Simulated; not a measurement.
# LaBi2O4I, r2SCAN: a self-consistent calculation at fixed positions

Program: an electronic-structure code (development build), plane waves with its own PAW datasets. The cell is strained, with displaced atoms. It was generated, and needn't be a real material.

## Input

Lengths are in Å, energies in eV and positions fractional. Keys for the starting density, mixing and convergence are left out.

```yaml
crystal:
  lattice:
    - [3.95532, 0.005813, -0.017575]
    - [0.005813, 3.984385, 0.001877]
    - [-0.042415, 0.004531, 9.57992]
  atoms:
    - { symbol: La, position: [0.963708, 0.024345, 0.990887] }
    - { symbol: Bi, position: [0.490895, 0.526357, 0.719711] }
    - { symbol: Bi, position: [0.483009, 0.526854, 0.25961] }
    - { symbol: O, position: [0.495069, 0.974052, 0.845458] }
    - { symbol: O, position: [0.027264, 0.543433, 0.850786] }
    - { symbol: O, position: [0.46553, 0.960814, 0.14512] }
    - { symbol: O, position: [0.010123, 0.458054, 0.157334] }
    - { symbol: I, position: [0.971121, 0.991864, 0.497242] }
kpoints:
  mp_grid: { grid: [5, 5, 2], shift: [0.0, 0.0, 0.5] }
magnetization:
  spin_polarized: false
scf:
  occupations: { method: fermi_dirac }
  lower_state_search: "off"
hamiltonian:
  pseudopotentials: { kind: paw }
  xc: r2scan
basis:
  ecutwfc: 500
```

## Result

- Free energy: -40894.2341 eV per cell, -5111.7793 eV per atom (its zero depends on the PAW datasets)
- Energy extrapolated to zero smearing: -40894.2340 eV per cell
- Valence electrons: 82
- k-points at the start of the run: 25
- Spin: not polarised

Electrons near each atom are the smooth valence density's integral over a sphere (radii in Å: La 1.40, Bi 1.40, O 0.95, I 1.40). The spheres may overlap, only waves up to 11 Å⁻¹ are summed, and the values aren't ionic charges.

| Atom | Electrons |
|---|---|
| La 1 | 8.31 |
| Bi 2 | 12.64 |
| Bi 3 | 12.81 |
| O 4 | 5.72 |
| O 5 | 5.70 |
| O 6 | 5.75 |
| O 7 | 5.73 |
| I 8 | 15.15 |

Long-wave Fourier components of the smooth valence density, as the integral over the cell of the density times exp(-iG·r), in electrons:

| h k l | d, Å | Re | Im |
|---|---|---|---|
| 0 0 1 | 9.580 | 3.91 | 0.07 |
| 0 0 2 | 4.790 | -7.93 | -1.49 |
| 0 1 0 | 3.984 | -1.07 | 5.16 |
| 1 0 0 | 3.955 | -1.64 | -0.52 |
| 0 1 1 | 3.680 | -5.51 | 0.19 |
| 0 1 -1 | 3.678 | -1.91 | -1.15 |
| 1 0 -1 | 3.667 | -3.19 | -1.98 |
| 1 0 1 | 3.644 | -4.79 | -2.45 |
| 0 0 3 | 3.193 | -18.3 | 1.35 |
| 0 1 2 | 3.065 | 28.4 | -0.48 |
| 1 0 -2 | 3.063 | 29.7 | 1.72 |
| 0 1 -2 | 3.062 | 31.4 | -5.54 |
| 1 0 2 | 3.037 | 28.3 | 7.57 |
| 1 1 0 | 2.811 | 11.0 | -0.55 |

This state isn't known to be the ground state.
